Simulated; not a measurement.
# Se9Sb9Ce9, a composed functional: a self-consistent calculation at fixed positions

Program: an electronic-structure code (development build), plane waves with its own PAW datasets. The cell is a slab in vacuum. It was generated, and needn't be a real material.

## Input

Lengths are in Å, energies in eV and positions fractional. Keys for the starting density, mixing and convergence are left out.

```yaml
crystal:
  lattice:
    - [8.161687, 0.0, 0.0]
    - [4.123335, -6.63702, 0.0]
    - [0.0, 0.0, 27.457988]
  atoms:
    - { symbol: Se, position: [0.264266, 0.713077, 0.135697] }
    - { symbol: Se, position: [0.286588, 0.670994, 0.315] }
    - { symbol: Se, position: [0.296698, 0.622236, 0.498237] }
    - { symbol: Se, position: [0.023172, 0.195853, 0.137486] }
    - { symbol: Se, position: [0.026417, 0.155336, 0.31714] }
    - { symbol: Se, position: [0.059463, 0.103873, 0.498251] }
    - { symbol: Se, position: [0.770453, 0.969925, 0.138365] }
    - { symbol: Se, position: [0.803674, 0.896002, 0.316772] }
    - { symbol: Se, position: [0.813991, 0.85222, 0.496861] }
    - { symbol: Sb, position: [0.003652, 0.989256, 0.04549] }
    - { symbol: Sb, position: [0.020705, 0.929325, 0.226261] }
    - { symbol: Sb, position: [0.052474, 0.885318, 0.407918] }
    - { symbol: Sb, position: [0.679202, 0.641911, 0.134471] }
    - { symbol: Sb, position: [0.7023, 0.570662, 0.31318] }
    - { symbol: Sb, position: [0.712284, 0.533404, 0.497686] }
    - { symbol: Sb, position: [0.345725, 0.298469, 0.13339] }
    - { symbol: Sb, position: [0.366535, 0.237033, 0.31797] }
    - { symbol: Sb, position: [0.394087, 0.204653, 0.495004] }
    - { symbol: Ce, position: [0.573391, 0.434187, 0.044177] }
    - { symbol: Ce, position: [0.58862, 0.37195, 0.224231] }
    - { symbol: Ce, position: [0.622812, 0.304981, 0.40685] }
    - { symbol: Ce, position: [0.01573, 0.554374, 0.045045] }
    - { symbol: Ce, position: [0.030286, 0.50388, 0.226855] }
    - { symbol: Ce, position: [0.040358, 0.465194, 0.402449] }
    - { symbol: Ce, position: [0.42955, 0.992466, 0.044547] }
    - { symbol: Ce, position: [0.443353, 0.933537, 0.225795] }
    - { symbol: Ce, position: [0.461309, 0.895886, 0.409395] }
kpoints:
  mp_grid: { grid: [3, 3, 1], shift: [0.0, 0.5, 0.0] }
magnetization:
  spin_polarized: false
scf:
  occupations: { method: gaussian, width: 0.0773 }
  lower_state_search: "off"
hamiltonian:
  pseudopotentials: { kind: paw }
  xc: { exchange: b88, correlation: vwn5 }
basis:
  ecutwfc: 420
```

## Result

- Free energy: -168758.2886 eV per cell, -6250.3070 eV per atom (its zero depends on the PAW datasets)
- Energy extrapolated to zero smearing: -168758.1143 eV per cell
- Valence electrons: 387
- k-points at the start of the run: 5
- Spin: not polarised

Electrons near each atom are the smooth valence density's integral over a sphere (radii in Å: Se 1.40, Sb 1.40, Ce 1.40). The spheres may overlap, only waves up to 11 Å⁻¹ are summed, and the values aren't ionic charges.

| Atom | Electrons |
|---|---|
| Se 1 | 14.90 |
| Se 2 | 14.90 |
| Se 3 | 14.80 |
| Se 4 | 14.89 |
| Se 5 | 14.90 |
| Se 6 | 14.79 |
| Se 7 | 14.89 |
| Se 8 | 14.89 |
| Se 9 | 14.79 |
| Sb 10 | 13.07 |
| Sb 11 | 13.07 |
| Sb 12 | 13.06 |
| Sb 13 | 13.16 |
| Sb 14 | 13.16 |
| Sb 15 | 12.98 |
| Sb 16 | 13.16 |
| Sb 17 | 13.18 |
| Sb 18 | 13.01 |
| Ce 19 | 9.27 |
| Ce 20 | 9.28 |
| Ce 21 | 9.28 |
| Ce 22 | 9.28 |
| Ce 23 | 9.29 |
| Ce 24 | 9.28 |
| Ce 25 | 9.30 |
| Ce 26 | 9.31 |
| Ce 27 | 9.30 |

Long-wave Fourier components of the smooth valence density, as the integral over the cell of the density times exp(-iG·r), in electrons:

| h k l | d, Å | Re | Im |
|---|---|---|---|
| 0 0 1 | 27.458 | -43.9 | -222 |
| 0 0 2 | 13.729 | 27.7 | -12.7 |
| 0 0 3 | 9.153 | -46.8 | -58.7 |
| 1 1 0 | 6.972 | 25.2 | 5.55 |
| 1 0 0 | 6.933 | 23.5 | -7.71 |
| 0 0 4 | 6.864 | 19.3 | -30.7 |
| 1 1 1 | 6.758 | 2.88 | -17.7 |
| 1 1 -1 | 6.758 | -3.36 | 11.7 |
| 1 0 1 | 6.722 | -4.63 | -13.6 |
| 1 0 -1 | 6.722 | 3.55 | 15.9 |
| 0 1 0 | 6.637 | 21.0 | 13.2 |
| 0 1 1 | 6.451 | 8.93 | -18.1 |
| 0 1 -1 | 6.451 | -6.11 | 8.08 |
| 1 1 2 | 6.217 | 0.41 | 0.03 |

This state isn't known to be the ground state. Spin polarisation was switched off, and a magnetic state may lie much lower.
